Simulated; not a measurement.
# Ag4La6, a composed functional: a self-consistent calculation at fixed positions

Program: an electronic-structure code (development build), plane waves with its own PAW datasets. The cell is a known structure type with other elements put in, at an estimated volume. It was generated, and needn't be a real material.

## Input

Lengths are in Å, energies in eV and positions fractional. Keys for the starting density, mixing and convergence are left out.

```yaml
crystal:
  lattice:
    - [4.532887, 4.642048, 0.0]
    - [4.532887, -4.642048, 0.0]
    - [2.394289, 0.0, -8.806367]
  atoms:
    - { symbol: Ag, position: [0.8777, 0.31344, 0.8396] }
    - { symbol: Ag, position: [0.68656, 0.1223, 0.6604] }
    - { symbol: Ag, position: [0.1223, 0.68656, 0.1604] }
    - { symbol: Ag, position: [0.31344, 0.8777, 0.3396] }
    - { symbol: La, position: [0.75921, 0.66429, 0.51484] }
    - { symbol: La, position: [0.33571, 0.24079, 0.98516] }
    - { symbol: La, position: [0.24079, 0.33571, 0.48516] }
    - { symbol: La, position: [0.66429, 0.75921, 0.01484] }
    - { symbol: La, position: [0.16063, 0.83937, 0.75] }
    - { symbol: La, position: [0.83937, 0.16063, 0.25] }
kpoints:
  mp_grid: { grid: [2, 2, 1], shift: [0, 0, 0] }
magnetization:
  spin_polarized: false
scf:
  occupations: { method: fermi_dirac, width: 0.0256 }
hamiltonian:
  pseudopotentials: { kind: paw }
  xc:
    exchange: pbe
    correlation: pbe
    exx: { coeff: 0.112, omega: 0.174 }
basis:
  ecutwfc: 420
```

## Result

The hybrid ran on the mesh above. Its free energy and density were then corrected to a 3×3×2 mesh, by adding the change that a PBE run showed between the two meshes.

- Free energy: -67879.7977 eV per cell, -6787.9798 eV per atom (its zero depends on the PAW datasets)
- Valence electrons: 142
- k-points at the start of the run: 3
- Spin: not polarised

Electrons near each atom are the smooth valence density's integral over a sphere (radii in Å: Ag 1.40, La 1.40). The spheres may overlap, only waves up to 11 Å⁻¹ are summed, and the values aren't ionic charges.

| Atom | Electrons |
|---|---|
| Ag 1 | 17.99 |
| Ag 2 | 17.99 |
| Ag 3 | 17.99 |
| Ag 4 | 17.99 |
| La 5 | 8.07 |
| La 6 | 8.07 |
| La 7 | 8.07 |
| La 8 | 8.07 |
| La 9 | 8.09 |
| La 10 | 8.09 |

Long-wave Fourier components of the smooth valence density, as its integral over the cell times exp(-iG·r), in electrons:

| h k l | d, Å | Re | Im |
|---|---|---|---|
| 0 1 0 | 6.367 | 12.8 | 0.00 |
| 1 0 0 | 6.367 | 12.8 | 0.00 |
| 0 1 1 | 5.702 | 21.9 | 0.00 |
| 1 0 1 | 5.702 | -21.9 | 0.00 |
| 0 1 -1 | 4.747 | -43.4 | 0.00 |
| 1 0 -1 | 4.747 | 43.4 | 0.00 |
| 1 -1 0 | 4.642 | -42.1 | 0.00 |
| 0 0 2 | 4.403 | -14.4 | 0.00 |
| 1 1 0 | 4.374 | 12.6 | 0.00 |
| 1 -1 1 | 4.106 | -8.10 | 0.00 |
| 1 -1 -1 | 4.106 | 8.10 | 0.00 |
| 0 1 2 | 3.996 | -5.42 | 0.00 |
| 1 0 2 | 3.996 | -5.42 | 0.00 |
| 1 1 2 | 3.613 | 9.46 | 0.00 |

This state isn't known to be the ground state.
